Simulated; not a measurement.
# Pd2GdTe2, PBE: a self-consistent calculation at fixed positions

Program: an electronic-structure code (development build), plane waves with its own PAW datasets. The cell is a crystal's, with a point defect. It was generated, and needn't be a real material.

## Input

Lengths are in Å, energies in eV and positions fractional. Keys for the starting density, mixing and convergence are left out.

```yaml
crystal:
  lattice:
    - [4.132636, 0.000291, -0.001409]
    - [0.000291, 4.132692, -0.003657]
    - [-0.00298, -0.007738, 8.740179]
  atoms:
    - { symbol: Pd, position: [0.094359, 0.036738, 0.966661] }
    - { symbol: Pd, position: [0.472561, 0.454881, 0.965634] }
    - { symbol: Gd, position: [0.518689, 0.973106, 0.746439] }
    - { symbol: Te, position: [0.986172, 0.465319, 0.608689] }
    - { symbol: Te, position: [0.422976, 0.00065, 0.353345] }
kpoints:
  mp_grid: { grid: [4, 4, 2], shift: [0.5, 0.5, 0.5] }
magnetization:
  spin_polarized: false
scf:
  occupations: { method: fermi_dirac }
  lower_state_search: "off"
hamiltonian:
  pseudopotentials: { kind: paw }
  xc: pbe
basis:
  ecutwfc: 420
```

## Result

- Free energy: -37230.7584 eV per cell, -7446.1517 eV per atom (its zero depends on the PAW datasets)
- Energy extrapolated to zero smearing: -37230.3050 eV per cell
- Valence electrons: 86
- k-points at the start of the run: 16
- Spin: not polarised

Electrons near each atom are the smooth valence density's integral over a sphere (radii in Å: Pd 1.40, Gd 1.40, Te 1.40). The spheres may overlap, only waves up to 11 Å⁻¹ are summed, and the values aren't ionic charges.

| Atom | Electrons |
|---|---|
| Pd 1 | 17.27 |
| Pd 2 | 17.26 |
| Gd 3 | 15.96 |
| Te 4 | 14.04 |
| Te 5 | 13.83 |

Long-wave Fourier components of the smooth valence density, as its integral over the cell times exp(-iG·r), in electrons:

| h k l | d, Å | Re | Im |
|---|---|---|---|
| 0 0 1 | 8.740 | 12.4 | 21.3 |
| 0 0 2 | 4.370 | 12.0 | 11.2 |
| 0 1 0 | 4.133 | 13.3 | -7.62 |
| 1 0 0 | 4.133 | -13.9 | -13.3 |
| 0 1 -1 | 3.739 | 0.72 | -1.42 |
| 1 0 -1 | 3.737 | -0.36 | -9.28 |
| 1 0 1 | 3.735 | -8.43 | -5.42 |
| 0 1 1 | 3.733 | 2.49 | -8.34 |
| 0 1 -2 | 3.005 | -15.1 | -25.0 |
| 1 0 -2 | 3.004 | 4.25 | 9.85 |
| 1 0 2 | 3.002 | 21.4 | -25.2 |
| 0 1 2 | 3.000 | -13.8 | 9.87 |
| 1 1 0 | 2.922 | -9.04 | -10.8 |
| 1 -1 0 | 2.922 | -5.01 | -5.51 |

This state isn't known to be the ground state.
